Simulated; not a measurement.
# H8N4Ca4, PBE: a self-consistent calculation at fixed positions

Program: an electronic-structure code (development build), plane waves with its own PAW datasets. The cell is a known structure type with other elements put in, then strained and with its atoms displaced. It was generated, and needn't be a real material.

## Input

Lengths are in Å, energies in eV and positions fractional. Keys for the starting density, mixing and convergence are left out.

```yaml
crystal:
  lattice:
    - [-4.258461, -0.123653, 4.145322]
    - [4.340651, 0.233997, 4.236565]
    - [0.250033, 5.455044, 4.262507]
  atoms:
    - { symbol: H, position: [0.333811, 0.416414, 0.885248] }
    - { symbol: H, position: [0.29881, 0.220507, 0.116532] }
    - { symbol: H, position: [0.585932, 0.666851, 0.113466] }
    - { symbol: H, position: [0.783413, 0.704345, 0.885524] }
    - { symbol: H, position: [0.418471, 0.840313, 0.611102] }
    - { symbol: H, position: [0.451987, 0.0289, 0.382426] }
    - { symbol: H, position: [0.153009, 0.578912, 0.392162] }
    - { symbol: H, position: [0.959119, 0.543245, 0.619756] }
    - { symbol: "N", position: [0.232211, 0.241546, 0.99496] }
    - { symbol: "N", position: [0.764127, 0.767329, 0.000556] }
    - { symbol: "N", position: [0.518198, 0.007004, 0.501386] }
    - { symbol: "N", position: [0.9867, 0.48356, 0.497851] }
    - { symbol: Ca, position: [0.849162, 0.859436, 0.289713] }
    - { symbol: Ca, position: [0.150676, 0.145358, 0.707884] }
    - { symbol: Ca, position: [0.891211, 0.397947, 0.210533] }
    - { symbol: Ca, position: [0.60798, 0.113052, 0.786388] }
kpoints:
  mp_grid: { grid: [4, 4, 4], shift: [0.5, 0.0, 0.0] }
magnetization:
  spin_polarized: false
scf:
  occupations: { method: fermi_dirac }
  lower_state_search: "off"
hamiltonian:
  pseudopotentials: { kind: paw }
  xc: pbe
basis:
  ecutwfc: 420
```

## Result

- Free energy: -8933.5688 eV per cell, -558.3480 eV per atom (its zero depends on the PAW datasets)
- Energy extrapolated to zero smearing: -8933.4528 eV per cell
- Valence electrons: 68
- k-points at the start of the run: 32
- Spin: not polarised

Electrons near each atom are the smooth valence density's integral over a sphere (radii in Å: H 0.66, N 1.02, Ca 1.40). The spheres may overlap, only waves up to 11 Å⁻¹ are summed, and the values aren't ionic charges.

| Atom | Electrons |
|---|---|
| H 1 | 1.12 |
| H 2 | 0.97 |
| H 3 | 1.04 |
| H 4 | 0.98 |
| H 5 | 1.21 |
| H 6 | 1.01 |
| H 7 | 1.18 |
| H 8 | 0.94 |
| N 9 | 5.36 |
| N 10 | 5.38 |
| N 11 | 5.43 |
| N 12 | 5.42 |
| Ca 13 | 8.59 |
| Ca 14 | 8.60 |
| Ca 15 | 8.60 |
| Ca 16 | 8.61 |

Long-wave Fourier components of the smooth valence density, as its integral over the cell times exp(-iG·r), in electrons:

| h k l | d, Å | Re | Im |
|---|---|---|---|
| 0 1 1 | 5.452 | 9.26 | 9.04 |
| 0 0 1 | 5.385 | -0.31 | 0.13 |
| 1 0 0 | 5.284 | 8.74 | 9.54 |
| 1 0 1 | 5.120 | 9.70 | -8.98 |
| 0 1 0 | 5.115 | 8.73 | -9.24 |
| 1 -1 0 | 4.289 | -0.03 | 0.38 |
| 1 1 1 | 4.189 | 0.09 | 0.47 |
| 1 -1 -1 | 3.494 | 12.2 | -0.25 |
| 1 1 2 | 3.348 | -23.4 | -0.21 |
| 1 1 0 | 3.267 | -23.1 | 0.11 |
| 1 -1 1 | 3.232 | 12.6 | -0.10 |
| 0 1 2 | 3.194 | -9.99 | 10.2 |
| 1 0 -1 | 3.124 | -10.2 | 9.89 |
| 0 2 1 | 3.026 | 5.69 | -1.10 |

This state isn't known to be the ground state.
